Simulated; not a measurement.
# N4Br2Cd2Bi2, PBE: a self-consistent calculation at fixed positions

Program: an electronic-structure code (development build), plane waves with its own PAW datasets. The cell is a known structure type with other elements put in, at an estimated volume. It was generated, and needn't be a real material.

## Input

Lengths are in Å, energies in eV and positions fractional. Keys for the starting density, mixing and convergence are left out.

```yaml
crystal:
  lattice:
    - [7.776934, 0.0, 0.0]
    - [0.0, 4.242886, 0.0]
    - [-1.241247, 0.0, 6.085129]
  atoms:
    - { symbol: "N", position: [0.864, 0.25, 0.513] }
    - { symbol: "N", position: [0.136, 0.75, 0.487] }
    - { symbol: "N", position: [0.4, 0.25, 0.555] }
    - { symbol: "N", position: [0.6, 0.75, 0.445] }
    - { symbol: Br, position: [0.8182, 0.75, 0.036] }
    - { symbol: Br, position: [0.1818, 0.25, 0.964] }
    - { symbol: Cd, position: [0.9092, 0.75, 0.6637] }
    - { symbol: Cd, position: [0.0908, 0.25, 0.3363] }
    - { symbol: Bi, position: [0.5954, 0.25, 0.3101] }
    - { symbol: Bi, position: [0.4046, 0.75, 0.6899] }
kpoints:
  mp_grid: { grid: [3, 4, 3], shift: [0.5, 0.0, 0.5] }
magnetization:
  spin_polarized: false
scf:
  occupations: { method: fermi_dirac, width: 0.0997 }
  lower_state_search: "off"
hamiltonian:
  pseudopotentials: { kind: paw }
  xc: pbe
basis:
  ecutwfc: 420
```

## Result

- Free energy: -48397.8088 eV per cell, -4839.7809 eV per atom (its zero depends on the PAW datasets)
- Energy extrapolated to zero smearing: -48397.6898 eV per cell
- Valence electrons: 104
- k-points at the start of the run: 15
- Spin: not polarised

Electrons near each atom are the smooth valence density's integral over a sphere (radii in Å: N 1.02, Br 1.40, Cd 1.40, Bi 1.40). The spheres may overlap, only waves up to 11 Å⁻¹ are summed, and the values aren't ionic charges.

| Atom | Electrons |
|---|---|
| N 1 | 4.61 |
| N 2 | 4.61 |
| N 3 | 4.64 |
| N 4 | 4.64 |
| Br 5 | 6.10 |
| Br 6 | 6.10 |
| Cd 7 | 18.76 |
| Cd 8 | 18.76 |
| Bi 9 | 12.82 |
| Bi 10 | 12.82 |

Long-wave Fourier components of the smooth valence density, as its integral over the cell times exp(-iG·r), in electrons:

| h k l | d, Å | Re | Im |
|---|---|---|---|
| 1 0 0 | 7.620 | 13.1 | 0.00 |
| 0 0 1 | 6.085 | -34.3 | 0.00 |
| 1 0 -1 | 5.299 | -2.30 | 0.00 |
| 1 0 1 | 4.350 | -3.91 | 0.00 |
| 2 0 0 | 3.810 | 15.8 | 0.00 |
| 1 1 0 | 3.707 | -11.5 | 0.00 |
| 1 -1 0 | 3.707 | 11.5 | 0.00 |
| 2 0 -1 | 3.566 | 26.1 | 0.00 |
| 0 1 1 | 3.480 | -37.1 | 0.00 |
| 0 1 -1 | 3.480 | 37.1 | 0.00 |
| 1 1 -1 | 3.312 | 5.20 | 0.00 |
| 1 -1 -1 | 3.312 | -5.20 | 0.00 |
| 1 0 -2 | 3.043 | -6.09 | 0.00 |
| 0 0 2 | 3.043 | -7.02 | 0.00 |

This state isn't known to be the ground state.
